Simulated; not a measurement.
# Nb3Mn3Ge3, a composed functional: a self-consistent calculation at fixed positions

Program: an electronic-structure code (development build), plane waves with its own PAW datasets. The cell is a slab in vacuum. It was generated, and needn't be a real material.

## Input

Lengths are in Å, energies in eV and positions fractional. Keys for the starting density, mixing and convergence are left out.

```yaml
crystal:
  lattice:
    - [6.57312, 0.0, 0.0]
    - [-0.029864, -3.630785, 0.0]
    - [0.0, 0.0, 21.51594406]
  atoms:
    - { symbol: Nb, position: [0.147892, 0.471265, 0.60494413] }
    - { symbol: Nb, position: [0.250898, 0.550228, 0.42957805] }
    - { symbol: Nb, position: [0.808539, 0.454744, 0.48945634] }
    - { symbol: Mn, position: [0.850844, 0.899138, 0.59801231] }
    - { symbol: Mn, position: [0.430648, 0.031991, 0.52210501] }
    - { symbol: Mn, position: [0.978377, 0.035058, 0.39505587] }
    - { symbol: Ge, position: [0.039727, 0.003193, 0.51106026] }
    - { symbol: Ge, position: [0.601403, 0.021989, 0.41189508] }
    - { symbol: Ge, position: [0.596018, 0.494478, 0.58317921] }
kpoints:
  mp_grid: { grid: [3, 5, 1], shift: [0.5, 0.0, 0.0] }
magnetization:
  spin_polarized: false
scf:
  occupations: { method: gaussian, width: 0.0132 }
  lower_state_search: "off"
hamiltonian:
  pseudopotentials: { kind: paw }
  xc: { exchange: slater, correlation: none }
efield:
  axis: 3
  dipole_correction: true
  amplitude: -0.282
basis:
  ecutwfc: 420
```

## Result

- Free energy: -36772.4422 eV per cell, -4085.8269 eV per atom (its zero depends on the PAW datasets)
- Energy extrapolated to zero smearing: -36772.4412 eV per cell
- Valence electrons: 126
- k-points at the start of the run: 8
- Spin: not polarised

Electrons near each atom are the smooth valence density's integral over a sphere (radii in Å: Nb 1.40, Mn 1.40, Ge 1.40). The spheres may overlap, only waves up to 11 Å⁻¹ are summed, and the values aren't ionic charges.

| Atom | Electrons |
|---|---|
| Nb 1 | 11.05 |
| Nb 2 | 11.09 |
| Nb 3 | 11.57 |
| Mn 4 | 14.74 |
| Mn 5 | 14.50 |
| Mn 6 | 14.41 |
| Ge 7 | 13.75 |
| Ge 8 | 12.94 |
| Ge 9 | 13.32 |

Long-wave Fourier components of the smooth valence density, as its integral over the cell times exp(-iG·r), in electrons:

| h k l | d, Å | Re | Im |
|---|---|---|---|
| 0 0 1 | 21.516 | -111 | 3.71 |
| 0 0 2 | 10.758 | 71.5 | -5.89 |
| 0 0 3 | 7.172 | -24.5 | 6.13 |
| 1 0 0 | 6.573 | 11.5 | 9.31 |
| 1 0 1 | 6.286 | -11.2 | -8.15 |
| 1 0 -1 | 6.286 | -6.07 | -7.20 |
| 1 0 2 | 5.609 | 6.65 | 4.55 |
| 1 0 -2 | 5.609 | -2.68 | 2.06 |
| 0 0 4 | 5.379 | -13.1 | -5.23 |
| 1 0 3 | 4.846 | -1.28 | 0.04 |
| 1 0 -3 | 4.846 | 10.1 | 4.61 |
| 0 0 5 | 4.303 | 30.7 | 4.36 |
| 1 0 4 | 4.163 | -1.52 | -3.98 |
| 1 0 -4 | 4.163 | -11.7 | -10.6 |

This state isn't known to be the ground state.
